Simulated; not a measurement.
# Ce2Hf4, PBE: a self-consistent calculation at fixed positions

Program: an electronic-structure code (development build), plane waves with its own PAW datasets. The cell is a known structure type with other elements put in, at an estimated volume. It was generated, and needn't be a real material.

## Input

Lengths are in Å, energies in eV and positions fractional. Keys for the starting density, mixing and convergence are left out.

```yaml
crystal:
  lattice:
    - [0.0, 4.236665, 4.236665]
    - [4.236665, 0.0, 4.236665]
    - [4.236665, 4.236665, 0.0]
  atoms:
    - { symbol: Ce, position: [0.0, 0.0, 0.0] }
    - { symbol: Ce, position: [0.25, 0.25, 0.25] }
    - { symbol: Hf, position: [0.625, 0.625, 0.625] }
    - { symbol: Hf, position: [0.125, 0.625, 0.625] }
    - { symbol: Hf, position: [0.625, 0.625, 0.125] }
    - { symbol: Hf, position: [0.625, 0.125, 0.625] }
kpoints:
  mp_grid: { grid: [4, 4, 4], shift: [0.0, 0.0, 0.0] }
magnetization:
  spin_polarized: false
scf:
  occupations: { method: fermi_dirac }
  lower_state_search: "off"
hamiltonian:
  pseudopotentials: { kind: paw }
  xc: pbe
basis:
  ecutwfc: 420
```

## Result

- Free energy: -76034.7326 eV per cell, -12672.4554 eV per atom (its zero depends on the PAW datasets)
- Energy extrapolated to zero smearing: -76034.4185 eV per cell
- Valence electrons: 128
- k-points at the start of the run: 8
- Spin: not polarised

Electrons near each atom are the smooth valence density's integral over a sphere (radii in Å: Ce 1.40, Hf 1.40). The spheres may overlap, only waves up to 11 Å⁻¹ are summed, and the values aren't ionic charges.

| Atom | Electrons |
|---|---|
| Ce 1 | 9.38 |
| Ce 2 | 9.38 |
| Hf 3 | 24.11 |
| Hf 4 | 24.11 |
| Hf 5 | 24.11 |
| Hf 6 | 24.11 |

Long-wave Fourier components of the smooth valence density, as its integral over the cell times exp(-iG·r), in electrons:

| h k l | d, Å | Re | Im |
|---|---|---|---|
| 0 0 1 | 4.892 | -22.9 | 22.9 |
| 0 1 0 | 4.892 | -22.9 | 22.9 |
| 1 0 0 | 4.892 | -22.9 | 22.9 |
| 1 1 1 | 4.892 | -22.9 | -22.9 |
| 1 2 1 | 2.996 | 9.14 | 0.00 |
| 2 1 1 | 2.996 | 9.14 | 0.00 |
| 0 1 -1 | 2.996 | 9.14 | 0.00 |
| 1 0 -1 | 2.996 | 9.14 | 0.00 |
| 1 1 2 | 2.996 | 9.14 | 0.00 |
| 1 -1 0 | 2.996 | 9.14 | 0.00 |
| 0 1 2 | 2.555 | 25.0 | 25.0 |
| 0 2 1 | 2.555 | 25.0 | 25.0 |
| 1 0 2 | 2.555 | 25.0 | 25.0 |
| 1 1 -1 | 2.555 | 25.0 | -25.0 |

This state isn't known to be the ground state.
